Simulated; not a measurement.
# Ba2PC2, a composed functional: a self-consistent calculation at fixed positions

Program: an electronic-structure code (development build), plane waves with its own PAW datasets. The cell is a known structure type with other elements put in, at an estimated volume. It was generated, and needn't be a real material.

## Input

Lengths are in Å, energies in eV and positions fractional. Keys for the starting density, mixing and convergence are left out.

```yaml
crystal:
  lattice:
    - [3.589253, 6.216768, 0.0]
    - [-3.589253, 6.216768, 0.0]
    - [0.0, 0.0, 5.127391]
  atoms:
    - { symbol: Ba, position: [0.33333, 0.33334, 0.282] }
    - { symbol: Ba, position: [0.66667, 0.66666, 0.718] }
    - { symbol: P, position: [0.0, 0.0, 0.0] }
    - { symbol: C, position: [0.0, 0.0, 0.384] }
    - { symbol: C, position: [0.0, 0.0, 0.616] }
kpoints:
  mp_grid: { grid: [2, 2, 2], shift: [0, 0, 0] }
magnetization:
  spin_polarized: false
scf:
  occupations: { method: gaussian, width: 0.0119 }
hamiltonian:
  pseudopotentials: { kind: paw }
  xc:
    exchange: pbe
    correlation: pbe
    exx: { coeff: 0.249, omega: 0.294 }
basis:
  ecutwfc: 420
```

## Result

The hybrid ran on the mesh above. Its free energy and density were then corrected to a 3×3×4 mesh, by adding the change that a PBE run showed between the two meshes.

- Free energy: -13160.8509 eV per cell, -2632.1702 eV per atom (its zero depends on the PAW datasets)
- Valence electrons: 33
- k-points at the start of the run: 4
- Spin: not polarised

Electrons near each atom are the smooth valence density's integral over a sphere (radii in Å: Ba 1.40, P 1.39, C 1.06). The spheres may overlap, only waves up to 11 Å⁻¹ are summed, and the values aren't ionic charges.

| Atom | Electrons |
|---|---|
| Ba 1 | 7.24 |
| Ba 2 | 7.24 |
| P 3 | 4.46 |
| C 4 | 4.38 |
| C 5 | 4.38 |

Long-wave Fourier components of the smooth valence density, as its integral over the cell times exp(-iG·r), in electrons:

| h k l | d, Å | Re | Im |
|---|---|---|---|
| 1 1 0 | 6.217 | 4.05 | 0.00 |
| 0 1 0 | 6.217 | 4.05 | 0.00 |
| 1 0 0 | 6.217 | 4.05 | 0.00 |
| 0 0 1 | 5.127 | -3.74 | 0.00 |
| 1 1 1 | 3.956 | 7.64 | 0.00 |
| 1 1 -1 | 3.956 | -9.01 | 0.00 |
| 0 1 1 | 3.956 | -9.01 | 0.00 |
| 0 1 -1 | 3.956 | 7.64 | 0.00 |
| 1 0 1 | 3.956 | -9.01 | 0.00 |
| 1 0 -1 | 3.956 | 7.64 | 0.00 |
| 1 2 0 | 3.589 | 16.8 | 0.00 |
| 2 1 0 | 3.589 | 16.8 | 0.00 |
| 1 -1 0 | 3.589 | 16.8 | 0.00 |
| 2 2 0 | 3.108 | 2.75 | 0.00 |

This state isn't known to be the ground state.
